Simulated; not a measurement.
# SmB6, r2SCAN: a self-consistent calculation at fixed positions

Program: an electronic-structure code (development build), plane waves with its own PAW datasets. The cell is disordered. It was generated, and needn't be a real material.

## Input

Lengths are in Å, energies in eV and positions fractional. Keys for the starting density, mixing and convergence are left out.

```yaml
crystal:
  lattice:
    - [4.528656, 0.090948, -0.235903]
    - [-0.120455, 4.07187, 0.179324]
    - [-0.66866, 0.825962, 3.915546]
  atoms:
    - { symbol: Sm, position: [0.206022, 0.931104, 0.969028] }
    - { symbol: B, position: [0.550251, 0.915616, 0.560196] }
    - { symbol: B, position: [0.865641, 0.03679, 0.354763] }
    - { symbol: B, position: [0.591381, 0.454089, 0.341756] }
    - { symbol: B, position: [0.105274, 0.396751, 0.401253] }
    - { symbol: B, position: [0.894007, 0.491652, 0.713899] }
    - { symbol: B, position: [0.541665, 0.441991, 0.879114] }
kpoints:
  mp_grid: { grid: [4, 5, 5], shift: [0.5, 0.5, 0.0] }
magnetization:
  spin_polarized: false
scf:
  occupations: { method: gaussian, width: 0.163 }
  lower_state_search: standard
hamiltonian:
  pseudopotentials: { kind: paw }
  xc: r2scan
basis:
  ecutwfc: 500
```

## Result

- Free energy: -9186.2136 eV per cell, -1312.3162 eV per atom (its zero depends on the PAW datasets)
- Energy extrapolated to zero smearing: -9186.1889 eV per cell
- Valence electrons: 34
- k-points at the start of the run: 50
- Spin: not polarised

Electrons near each atom are the smooth valence density's integral over a sphere (radii in Å: Sm 1.40, B 1.15). The spheres may overlap, only waves up to 11 Å⁻¹ are summed, and the values aren't ionic charges.

| Atom | Electrons |
|---|---|
| Sm 1 | 14.09 |
| B 2 | 2.76 |
| B 3 | 2.85 |
| B 4 | 2.79 |
| B 5 | 2.76 |
| B 6 | 2.93 |
| B 7 | 2.77 |

Long-wave Fourier components of the smooth valence density, as the integral over the cell of the density times exp(-iG·r), in electrons:

| h k l | d, Å | Re | Im |
|---|---|---|---|
| 1 0 0 | 4.430 | 2.17 | -7.47 |
| 0 1 0 | 3.944 | 6.42 | 2.72 |
| 0 0 1 | 3.836 | 6.10 | 1.76 |
| 1 0 -1 | 3.268 | 0.15 | -9.27 |
| 0 1 1 | 3.183 | 5.39 | 4.31 |
| 1 1 0 | 3.011 | 5.68 | -7.30 |
| 1 -1 0 | 2.884 | -1.09 | -7.26 |
| 1 -1 -1 | 2.780 | -3.19 | -8.23 |
| 1 0 1 | 2.634 | 2.44 | -7.76 |
| 0 1 -1 | 2.456 | 6.46 | 2.40 |
| 1 1 1 | 2.426 | 7.49 | -5.15 |
| 1 1 -1 | 2.315 | 3.59 | -4.25 |
| 2 0 0 | 2.215 | -3.39 | -3.77 |
| 2 0 -1 | 2.126 | -4.89 | -1.97 |

This state isn't known to be the ground state. Spin polarisation was switched off, and a magnetic state may lie much lower.
